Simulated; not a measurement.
# PdCl3Tl2, PBE: a self-consistent calculation at fixed positions

Program: an electronic-structure code (development build), plane waves with its own PAW datasets. The cell is a crystal's, with a point defect. It was generated, and needn't be a real material.

## Input

Lengths are in Å, energies in eV and positions fractional. Keys for the starting density, mixing and convergence are left out.

```yaml
crystal:
  lattice:
    - [7.193259, 0.005458, 0.029784]
    - [0.005458, 7.20095, 0.010332]
    - [0.017805, 0.006176, 4.282581]
  atoms:
    - { symbol: Pd, position: [0.97219, 0.002395, 0.049673] }
    - { symbol: Cl, position: [0.237942, 0.202103, 0.977744] }
    - { symbol: Cl, position: [0.76901, 0.211791, 0.004393] }
    - { symbol: Cl, position: [0.245972, 0.778433, 0.933469] }
    - { symbol: Tl, position: [0.992443, 0.489254, 0.521143] }
    - { symbol: Tl, position: [0.528357, 0.020629, 0.508393] }
kpoints:
  mp_grid: { grid: [3, 3, 4], shift: [0.0, 0.0, 0.0] }
magnetization:
  spin_polarized: false
scf:
  occupations: { method: cold, width: 0.0278 }
  lower_state_search: "off"
hamiltonian:
  pseudopotentials: { kind: paw }
  xc: pbe
total_charge: -1
basis:
  ecutwfc: 420
```

## Result

- Free energy: -33098.5010 eV per cell, -5516.4168 eV per atom (its zero depends on the PAW datasets)
- Energy extrapolated to zero smearing: -33098.5010 eV per cell
- Valence electrons: 66
- k-points at the start of the run: 19
- Spin: not polarised

Electrons near each atom are the smooth valence density's integral over a sphere (radii in Å: Pd 1.40, Cl 1.28, Tl 1.40). The spheres may overlap, only waves up to 11 Å⁻¹ are summed, and the values aren't ionic charges.

| Atom | Electrons |
|---|---|
| Pd 1 | 17.45 |
| Cl 2 | 6.25 |
| Cl 3 | 6.43 |
| Cl 4 | 6.19 |
| Tl 5 | 11.12 |
| Tl 6 | 11.16 |

Long-wave Fourier components of the smooth valence density, as its integral over the cell times exp(-iG·r), in electrons:

| h k l | d, Å | Re | Im |
|---|---|---|---|
| 0 1 0 | 7.201 | 21.1 | -8.37 |
| 1 0 0 | 7.193 | 17.9 | -0.95 |
| 1 1 0 | 5.093 | 1.41 | 2.25 |
| 1 -1 0 | 5.085 | -10.2 | 3.23 |
| 0 0 1 | 4.282 | 10.2 | -0.11 |
| 1 0 1 | 3.693 | 16.6 | -7.04 |
| 0 1 1 | 3.685 | 14.4 | -7.41 |
| 0 1 -1 | 3.676 | 16.9 | 1.16 |
| 1 0 -1 | 3.666 | 10.1 | -0.45 |
| 0 2 0 | 3.600 | 17.5 | -4.27 |
| 2 0 0 | 3.596 | 15.1 | 2.78 |
| 1 1 1 | 3.291 | 31.2 | -5.13 |
| 1 -1 1 | 3.282 | 24.5 | -4.53 |
| 1 -1 -1 | 3.269 | 22.0 | 7.63 |

This state isn't known to be the ground state.
